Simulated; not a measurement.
# Pd2Y2O4, r2SCAN0: a self-consistent calculation at fixed positions

Program: an electronic-structure code (development build), plane waves with its own PAW datasets. The cell is a known structure type with other elements put in, then strained and with its atoms displaced. It was generated, and needn't be a real material.

## Input

Lengths are in Å, energies in eV and positions fractional. Keys for the starting density, mixing and convergence are left out.

```yaml
crystal:
  lattice:
    - [1.826156, 3.14559, 0.070602]
    - [-1.676574, 3.059229, -0.028687]
    - [0.343256, 0.083663, 11.997627]
  atoms:
    - { symbol: Pd, position: [0.328637, 0.329086, 0.249802] }
    - { symbol: Pd, position: [0.685213, 0.652698, 0.747027] }
    - { symbol: "Y", position: [0.02112, 0.999171, 0.992454] }
    - { symbol: "Y", position: [0.992736, 0.016257, 0.508294] }
    - { symbol: O, position: [0.345917, 0.331745, 0.077536] }
    - { symbol: O, position: [0.696809, 0.631212, 0.585489] }
    - { symbol: O, position: [0.32637, 0.354045, 0.415218] }
    - { symbol: O, position: [0.678115, 0.649827, 0.911802] }
kpoints:
  mp_grid: { grid: [4, 4, 1], shift: [0, 0, 0] }
magnetization:
  spin_polarized: false
scf:
  occupations: { method: fermi_dirac, width: 0.0232 }
hamiltonian:
  pseudopotentials: { kind: paw }
  xc: r2scan0
basis:
  ecutwfc: 500
```

## Result

The hybrid ran on the mesh above. Its free energy and density were then corrected to a 6×6×2 mesh, by adding the change that an r2SCAN run showed between the two meshes.

- Free energy: -23968.6176 eV per cell, -2996.0772 eV per atom (its zero depends on the PAW datasets)
- Valence electrons: 82
- k-points at the start of the run: 10
- Spin: not polarised

Electrons near each atom are the smooth valence density's integral over a sphere (radii in Å: Pd 1.40, Y 1.40, O 0.95). The spheres may overlap, only waves up to 11 Å⁻¹ are summed, and the values aren't ionic charges.

| Atom | Electrons |
|---|---|
| Pd 1 | 17.16 |
| Pd 2 | 17.38 |
| Y 3 | 8.99 |
| Y 4 | 9.07 |
| O 5 | 5.76 |
| O 6 | 5.87 |
| O 7 | 5.77 |
| O 8 | 5.82 |

Long-wave Fourier components of the smooth valence density, as its integral over the cell times exp(-iG·r), in electrons:

| h k l | d, Å | Re | Im |
|---|---|---|---|
| 0 0 1 | 11.982 | -0.21 | 1.39 |
| 0 0 2 | 5.991 | -3.36 | -0.34 |
| 0 0 3 | 3.994 | 1.19 | 1.97 |
| 1 0 0 | 3.110 | -7.92 | 0.63 |
| 1 1 0 | 3.099 | -10.4 | -1.01 |
| 1 0 1 | 3.052 | -30.2 | 0.70 |
| 1 1 1 | 3.009 | 27.8 | 0.42 |
| 0 0 4 | 2.996 | 24.5 | 0.31 |
| 1 1 -1 | 2.992 | -27.7 | -0.55 |
| 0 1 0 | 2.984 | -12.6 | -1.73 |
| 1 0 -1 | 2.970 | 27.9 | -3.07 |
| 0 1 -1 | 2.925 | 27.4 | 1.34 |
| 0 1 1 | 2.867 | -25.1 | -0.91 |
| 1 0 2 | 2.825 | 16.4 | -1.05 |

This state isn't known to be the ground state.
